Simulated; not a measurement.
# Ba4Sb4Zn, PBE: a self-consistent calculation at fixed positions

Program: an electronic-structure code (development build), plane waves with its own PAW datasets. The cell is a crystal's, with a point defect. It was generated, and needn't be a real material.

## Input

Lengths are in Å, energies in eV and positions fractional. Keys for the starting density, mixing and convergence are left out.

```yaml
crystal:
  lattice:
    - [-0.006718, 0.041195, 7.115372]
    - [7.324143, -3.631696, 3.52958]
    - [7.320776, 3.611877, -3.543223]
  atoms:
    - { symbol: Ba, position: [0.28539, 0.06201, 0.650584] }
    - { symbol: Ba, position: [0.68789, 0.966924, 0.320263] }
    - { symbol: Ba, position: [0.207101, 0.673916, 0.055488] }
    - { symbol: Ba, position: [0.791412, 0.324197, 0.900927] }
    - { symbol: Sb, position: [0.295125, 0.804951, 0.400464] }
    - { symbol: Sb, position: [0.687534, 0.174844, 0.622639] }
    - { symbol: Sb, position: [0.147681, 0.413598, 0.7765] }
    - { symbol: Sb, position: [0.782648, 0.591187, 0.194554] }
    - { symbol: Zn, position: [0.270184, 0.469804, 0.526313] }
kpoints:
  mp_grid: { grid: [4, 3, 3], shift: [0.0, 0.0, 0.0] }
magnetization:
  spin_polarized: false
scf:
  occupations: { method: gaussian, width: 0.187 }
  lower_state_search: "off"
hamiltonian:
  pseudopotentials: { kind: paw }
  xc: pbe
basis:
  ecutwfc: 420
```

## Result

- Free energy: -53061.8956 eV per cell, -5895.7662 eV per atom (its zero depends on the PAW datasets)
- Energy extrapolated to zero smearing: -53061.8354 eV per cell
- Valence electrons: 112
- k-points at the start of the run: 19
- Spin: not polarised

Electrons near each atom are the smooth valence density's integral over a sphere (radii in Å: Ba 1.40, Sb 1.40, Zn 1.40). The spheres may overlap, only waves up to 11 Å⁻¹ are summed, and the values aren't ionic charges.

| Atom | Electrons |
|---|---|
| Ba 1 | 7.34 |
| Ba 2 | 7.32 |
| Ba 3 | 7.34 |
| Ba 4 | 7.38 |
| Sb 5 | 13.07 |
| Sb 6 | 13.21 |
| Sb 7 | 13.11 |
| Sb 8 | 13.04 |
| Zn 9 | 11.26 |

Long-wave Fourier components of the smooth valence density, as its integral over the cell times exp(-iG·r), in electrons:

| h k l | d, Å | Re | Im |
|---|---|---|---|
| 0 1 1 | 7.322 | 23.6 | 0.86 |
| 0 1 0 | 6.529 | -15.2 | -2.43 |
| 0 0 1 | 6.515 | -18.8 | 5.06 |
| 1 0 -1 | 6.404 | 1.99 | 9.94 |
| 1 1 0 | 6.395 | -0.34 | 8.85 |
| 1 0 0 | 5.120 | -0.10 | -8.76 |
| 1 1 -1 | 5.061 | 6.26 | -9.72 |
| 1 -1 -1 | 4.202 | 19.2 | -4.63 |
| 1 1 1 | 4.189 | -18.4 | -13.2 |
| 1 2 0 | 4.164 | 26.0 | -0.89 |
| 1 0 -2 | 4.162 | -17.4 | -18.4 |
| 0 2 1 | 4.060 | -12.6 | -3.31 |
| 0 1 2 | 4.050 | -8.64 | 7.20 |
| 1 -1 -2 | 4.029 | 4.62 | 11.2 |

This state isn't known to be the ground state.
